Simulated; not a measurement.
# Li4Y4O8, PBE: a self-consistent calculation at fixed positions

Program: an electronic-structure code (development build), plane waves with its own PAW datasets. The cell is strained, with displaced atoms. It was generated, and needn't be a real material.

## Input

Lengths are in Å, energies in eV and positions fractional. Keys for the starting density, mixing and convergence are left out.

```yaml
crystal:
  lattice:
    - [6.154445, 0.005456, 0.130614]
    - [0.005514, 6.426188, 0.03418]
    - [-2.892387, 0.027406, 5.519063]
  atoms:
    - { symbol: Li, position: [0.253418, 0.633112, 0.008324] }
    - { symbol: Li, position: [0.748589, 0.131188, 0.501272] }
    - { symbol: Li, position: [0.746005, 0.371861, 0.994796] }
    - { symbol: Li, position: [0.245763, 0.877766, 0.5062] }
    - { symbol: "Y", position: [0.258688, 0.123446, 0.003493] }
    - { symbol: "Y", position: [0.741004, 0.6166, 0.489644] }
    - { symbol: "Y", position: [0.746085, 0.880319, 0.997544] }
    - { symbol: "Y", position: [0.241796, 0.372473, 0.489533] }
    - { symbol: O, position: [0.998982, 0.155008, 0.19144] }
    - { symbol: O, position: [0.003512, 0.656729, 0.305666] }
    - { symbol: O, position: [0.004737, 0.845934, 0.797952] }
    - { symbol: O, position: [0.01024, 0.350563, 0.694031] }
    - { symbol: O, position: [0.456542, 0.100536, 0.74683] }
    - { symbol: O, position: [0.545132, 0.598617, 0.756415] }
    - { symbol: O, position: [0.540414, 0.903976, 0.249268] }
    - { symbol: O, position: [0.450614, 0.389435, 0.24371] }
kpoints:
  mp_grid: { grid: [3, 3, 3], shift: [0.5, 0.0, 0.0] }
magnetization:
  spin_polarized: false
scf:
  occupations: { method: fermi_dirac }
  lower_state_search: "off"
hamiltonian:
  pseudopotentials: { kind: paw }
  xc: pbe
basis:
  ecutwfc: 420
```

## Result

- Free energy: -20779.0170 eV per cell, -1298.6886 eV per atom (its zero depends on the PAW datasets)
- Energy extrapolated to zero smearing: -20779.0170 eV per cell
- Valence electrons: 104
- k-points at the start of the run: 14
- Spin: not polarised

Electrons near each atom are the smooth valence density's integral over a sphere (radii in Å: Li 1.40, Y 1.40, O 0.95). The spheres may overlap, only waves up to 11 Å⁻¹ are summed, and the values aren't ionic charges.

| Atom | Electrons |
|---|---|
| Li 1 | 2.83 |
| Li 2 | 2.77 |
| Li 3 | 2.88 |
| Li 4 | 2.83 |
| Y 5 | 9.01 |
| Y 6 | 8.92 |
| Y 7 | 8.95 |
| Y 8 | 8.98 |
| O 9 | 5.66 |
| O 10 | 5.66 |
| O 11 | 5.63 |
| O 12 | 5.66 |
| O 13 | 5.66 |
| O 14 | 5.63 |
| O 15 | 5.66 |
| O 16 | 5.67 |

Long-wave Fourier components of the smooth valence density, as the integral over the cell of the density times exp(-iG·r), in electrons:

| h k l | d, Å | Re | Im |
|---|---|---|---|
| 0 1 0 | 6.426 | 0.33 | -0.96 |
| 0 0 1 | 5.579 | 0.24 | -0.90 |
| 1 0 0 | 5.512 | 0.20 | -0.90 |
| 1 0 -1 | 5.264 | -0.90 | 0.08 |
| 0 1 1 | 4.235 | 17.8 | 0.40 |
| 1 1 0 | 4.197 | -17.7 | 0.03 |
| 0 1 -1 | 4.191 | 18.8 | -0.19 |
| 1 -1 0 | 4.170 | 16.3 | -0.38 |
| 1 -1 -1 | 4.080 | -0.63 | 0.39 |
| 1 1 -1 | 4.064 | -0.65 | -0.23 |
| 1 0 1 | 3.261 | -1.27 | 0.24 |
| 0 2 0 | 3.213 | -0.66 | 0.31 |
| 1 0 -2 | 3.108 | 4.20 | 0.91 |
| 2 0 -1 | 3.073 | -1.12 | 0.99 |

This state isn't known to be the ground state.
